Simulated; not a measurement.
# LaS, r2SCAN: a self-consistent calculation at fixed positions

Program: an electronic-structure code (development build), plane waves with its own PAW datasets. The cell is a known structure type with other elements put in, at an estimated volume, with no exact symmetry. It was generated, and needn't be a real material.

## Input

Lengths are in Å, energies in eV and positions fractional. Keys for the starting density, mixing and convergence are left out.

```yaml
crystal:
  lattice:
    - [3.77261311, 0.08236523, -0.04078923]
    - [0.08236523, 3.76140212, -0.06433588]
    - [-0.04198524, -0.06622155, 3.90197651]
  atoms:
    - { symbol: La, position: [0.4772, 0.53648, 0.462754] }
    - { symbol: S, position: [0.980318, 0.958296, 0.044405] }
kpoints:
  mp_grid: { grid: [5, 5, 5], shift: [0.0, 0.0, 0.5] }
magnetization:
  spin_polarized: false
scf:
  occupations: { method: fermi_dirac }
  lower_state_search: "off"
hamiltonian:
  pseudopotentials: { kind: paw }
  xc: r2scan
basis:
  ecutwfc: 500
```

## Result

- Free energy: -7174.3103 eV per cell, -3587.1551 eV per atom (its zero depends on the PAW datasets)
- Energy extrapolated to zero smearing: -7174.2798 eV per cell
- Valence electrons: 17
- k-points at the start of the run: 63
- Spin: not polarised

Electrons near each atom are the smooth valence density's integral over a sphere (radii in Å: La 1.40, S 1.32). The spheres may overlap, only waves up to 11 Å⁻¹ are summed, and the values aren't ionic charges.

| Atom | Electrons |
|---|---|
| La 1 | 8.18 |
| S 2 | 5.31 |

Long-wave Fourier components of the smooth valence density, as its integral over the cell times exp(-iG·r), in electrons:

| h k l | d, Å | Re | Im |
|---|---|---|---|
| 0 0 1 | 3.900 | -1.92 | -2.44 |
| 1 0 0 | 3.769 | -1.79 | -0.33 |
| 0 1 0 | 3.757 | -1.79 | 2.25 |
| 0 1 -1 | 2.752 | 4.94 | -0.34 |
| 1 0 -1 | 2.738 | 5.39 | 0.57 |
| 1 1 0 | 2.720 | 5.31 | 0.54 |
| 1 0 1 | 2.683 | 5.07 | 0.84 |
| 0 1 1 | 2.662 | 5.25 | -0.02 |
| 1 -1 0 | 2.605 | 4.72 | 0.80 |
| 1 1 -1 | 2.273 | -1.04 | 1.42 |
| 1 1 1 | 2.192 | -0.80 | -0.17 |
| 1 -1 1 | 2.175 | -0.60 | -1.46 |
| 1 -1 -1 | 2.157 | -0.78 | -0.11 |
| 0 0 2 | 1.950 | 1.72 | 0.24 |

This state isn't known to be the ground state.
